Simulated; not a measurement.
# Mg2Eu2Sb2, PBE: a self-consistent calculation at fixed positions

Program: an electronic-structure code (development build), plane waves with its own PAW datasets. The cell is a known structure type with other elements put in, at an estimated volume. It was generated, and needn't be a real material.

## Input

Lengths are in Å, energies in eV and positions fractional. Keys for the starting density, mixing and convergence are left out.

```yaml
crystal:
  lattice:
    - [4.960358, 0.0, 0.0]
    - [0.0, 4.960358, 0.0]
    - [0.0, 0.0, 8.144668]
  atoms:
    - { symbol: Mg, position: [0.0, 0.0, 0.0] }
    - { symbol: Mg, position: [0.5, 0.5, 0.0] }
    - { symbol: Eu, position: [0.5, 0.0, 0.63839] }
    - { symbol: Eu, position: [0.0, 0.5, 0.36161] }
    - { symbol: Sb, position: [0.5, 0.0, 0.22429] }
    - { symbol: Sb, position: [0.0, 0.5, 0.77571] }
kpoints:
  mp_grid: { grid: [4, 4, 3], shift: [0.0, 0.0, 0.0] }
magnetization:
  spin_polarized: false
scf:
  occupations: { method: fermi_dirac }
  lower_state_search: "off"
hamiltonian:
  pseudopotentials: { kind: paw }
  xc: pbe
basis:
  ecutwfc: 420
```

## Result

- Free energy: -34338.8757 eV per cell, -5723.1460 eV per atom (its zero depends on the PAW datasets)
- Energy extrapolated to zero smearing: -34337.8901 eV per cell
- Valence electrons: 84
- k-points at the start of the run: 12
- Spin: not polarised

Electrons near each atom are the smooth valence density's integral over a sphere (radii in Å: Mg 1.40, Eu 1.40, Sb 1.40). The spheres may overlap, only waves up to 11 Å⁻¹ are summed, and the values aren't ionic charges.

| Atom | Electrons |
|---|---|
| Mg 1 | 8.78 |
| Mg 2 | 8.78 |
| Eu 3 | 14.66 |
| Eu 4 | 14.66 |
| Sb 5 | 13.08 |
| Sb 6 | 13.08 |

Long-wave Fourier components of the smooth valence density, as its integral over the cell times exp(-iG·r), in electrons:

| h k l | d, Å | Re | Im |
|---|---|---|---|
| 0 0 1 | 8.145 | 3.22 | 0.00 |
| 0 1 1 | 4.237 | 0.00 | -3.52 |
| 0 1 -1 | 4.237 | 0.00 | 3.52 |
| 1 0 1 | 4.237 | 0.00 | 3.52 |
| 1 0 -1 | 4.237 | 0.00 | -3.52 |
| 0 0 2 | 4.072 | -8.89 | 0.00 |
| 1 1 0 | 3.507 | -26.7 | 0.00 |
| 1 -1 0 | 3.507 | -26.7 | 0.00 |
| 1 1 1 | 3.221 | 24.7 | 0.00 |
| 1 1 -1 | 3.221 | 24.7 | 0.00 |
| 1 -1 1 | 3.221 | 24.7 | 0.00 |
| 1 -1 -1 | 3.221 | 24.7 | 0.00 |
| 0 1 2 | 3.147 | 0.00 | -25.7 |
| 0 1 -2 | 3.147 | 0.00 | 25.7 |

This state isn't known to be the ground state.
